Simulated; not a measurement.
# As2Mg2Na2, PBE: a self-consistent calculation at fixed positions

Program: an electronic-structure code (development build), plane waves with its own PAW datasets. The cell is strained, with displaced atoms. It was generated, and needn't be a real material.

## Input

Lengths are in Å, energies in eV and positions fractional. Keys for the starting density, mixing and convergence are left out.

```yaml
crystal:
  lattice:
    - [4.390167, -0.021267, 0.018467]
    - [-0.021267, 4.420343, -0.093938]
    - [0.02981, -0.151636, 7.30398]
  atoms:
    - { symbol: As, position: [0.281742, 0.264719, 0.21928] }
    - { symbol: As, position: [0.739527, 0.749692, 0.76789] }
    - { symbol: Mg, position: [0.739546, 0.204595, 0.013258] }
    - { symbol: Mg, position: [0.22154, 0.750673, 0.032319] }
    - { symbol: Na, position: [0.254801, 0.198368, 0.653556] }
    - { symbol: Na, position: [0.752387, 0.74525, 0.373343] }
kpoints:
  mp_grid: { grid: [4, 4, 3], shift: [0.5, 0.5, 0.5] }
magnetization:
  spin_polarized: false
scf:
  occupations: { method: fermi_dirac }
  lower_state_search: "off"
hamiltonian:
  pseudopotentials: { kind: paw }
  xc: pbe
basis:
  ecutwfc: 420
```

## Result

- Free energy: -16536.1217 eV per cell, -2756.0203 eV per atom (its zero depends on the PAW datasets)
- Energy extrapolated to zero smearing: -16536.1216 eV per cell
- Valence electrons: 68
- k-points at the start of the run: 24
- Spin: not polarised

Electrons near each atom are the smooth valence density's integral over a sphere (radii in Å: As 1.40, Mg 1.40, Na 1.40). The spheres may overlap, only waves up to 11 Å⁻¹ are summed, and the values aren't ionic charges.

| Atom | Electrons |
|---|---|
| As 1 | 14.17 |
| As 2 | 14.02 |
| Mg 3 | 9.03 |
| Mg 4 | 8.99 |
| Na 5 | 8.23 |
| Na 6 | 8.24 |

Long-wave Fourier components of the smooth valence density, as the integral over the cell of the density times exp(-iG·r), in electrons:

| h k l | d, Å | Re | Im |
|---|---|---|---|
| 0 0 1 | 7.299 | 11.9 | -1.46 |
| 0 1 0 | 4.417 | 3.36 | 0.74 |
| 1 0 0 | 4.390 | -2.47 | 0.31 |
| 0 1 -1 | 3.851 | 12.2 | -4.82 |
| 1 0 1 | 3.775 | -12.1 | -0.56 |
| 1 0 -1 | 3.749 | 12.8 | -2.59 |
| 0 1 1 | 3.711 | -10.1 | 1.02 |
| 0 0 2 | 3.650 | -9.73 | -5.58 |
| 1 -1 0 | 3.128 | 19.6 | -2.84 |
| 1 1 0 | 3.099 | -19.5 | 3.95 |
| 1 -1 1 | 2.913 | -18.7 | 4.09 |
| 1 1 -1 | 2.877 | 13.1 | 8.05 |
| 0 1 -2 | 2.873 | 18.7 | 3.49 |
| 1 -1 -1 | 2.839 | -18.3 | -0.80 |

This state isn't known to be the ground state.
